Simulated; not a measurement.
# Ru2K2O8, r2SCAN with spin-orbit coupling: a self-consistent calculation at fixed positions

Program: an electronic-structure code (development build), plane waves with its own PAW datasets. The cell is strained, with displaced atoms. It was generated, and needn't be a real material.

## Input

Lengths are in Å, energies in eV and positions fractional. Keys for the starting density, mixing and convergence are left out.

```yaml
crystal:
  lattice:
    - [-0.082087, 5.767628, 0.000215]
    - [5.911093, -0.082087, -0.132303]
    - [3.067717, 2.842521, -6.412475]
  atoms:
    - { symbol: Ru, position: [0.994326, 0.974495, 0.020799] }
    - { symbol: Ru, position: [0.741995, 0.248213, 0.504164] }
    - { symbol: K, position: [0.525298, 0.507733, 0.987892] }
    - { symbol: K, position: [0.246806, 0.756647, 0.487743] }
    - { symbol: O, position: [0.18166, 0.308804, 0.865685] }
    - { symbol: O, position: [0.067468, 0.205224, 0.354361] }
    - { symbol: O, position: [0.965764, 0.824933, 0.853626] }
    - { symbol: O, position: [0.556508, 0.449012, 0.377708] }
    - { symbol: O, position: [0.550046, 0.940632, 0.648595] }
    - { symbol: O, position: [0.678859, 0.03685, 0.145012] }
    - { symbol: O, position: [0.807372, 0.423935, 0.650652] }
    - { symbol: O, position: [0.164272, 0.790833, 0.154749] }
kpoints:
  mp_grid: { grid: [4, 4, 3], shift: [0.5, 0.0, 0.5] }
magnetization:
  noncollinear: true
  spin_orbit: true
scf:
  occupations: { method: methfessel_paxton, width: 0.2006 }
hamiltonian:
  pseudopotentials: { kind: paw_fr }
  xc: r2scan
basis:
  ecutwfc: 500
```

## Result

- Free energy: -19391.5631 eV per cell, -1615.9636 eV per atom (its zero depends on the PAW datasets)
- Energy extrapolated to zero smearing: -19391.5566 eV per cell
- Valence electrons: 98
- k-points at the start of the run: 24
- Spin: spinor wavefunctions, with every site's spin moment under 0.01 μB

Electrons near each atom are the smooth valence density's integral over a sphere (radii in Å: Ru 1.40, K 1.40, O 0.95). The spheres may overlap, only waves up to 11 Å⁻¹ are summed, and the values aren't ionic charges.

| Atom | Electrons |
|---|---|
| Ru 1 | 15.97 |
| Ru 2 | 15.84 |
| K 3 | 7.83 |
| K 4 | 7.84 |
| O 5 | 5.50 |
| O 6 | 5.49 |
| O 7 | 5.51 |
| O 8 | 5.54 |
| O 9 | 5.61 |
| O 10 | 5.54 |
| O 11 | 5.48 |
| O 12 | 5.62 |

Long-wave Fourier components of the smooth valence density, as its integral over the cell times exp(-iG·r), in electrons:

| h k l | d, Å | Re | Im |
|---|---|---|---|
| 0 0 1 | 6.341 | -0.49 | -1.09 |
| 0 1 1 | 5.451 | 11.7 | 10.3 |
| 0 1 0 | 5.260 | 9.86 | -7.20 |
| 1 0 1 | 5.251 | 9.73 | -10.1 |
| 1 0 0 | 5.247 | 10.1 | 10.3 |
| 1 -1 0 | 4.184 | -0.53 | -2.42 |
| 1 1 1 | 4.068 | 0.50 | -0.32 |
| 1 -1 -1 | 3.546 | 31.0 | 0.88 |
| 0 1 2 | 3.516 | 10.3 | -15.9 |
| 1 1 2 | 3.476 | 34.0 | 1.13 |
| 1 -1 1 | 3.442 | 33.1 | -2.35 |
| 1 0 2 | 3.411 | 12.6 | 10.5 |
| 1 0 -1 | 3.408 | 15.0 | -9.18 |
| 1 1 0 | 3.375 | 31.1 | 1.73 |

A later search on this cell and these settings reached a state 30 meV per atom lower, so the state above isn't the ground state.
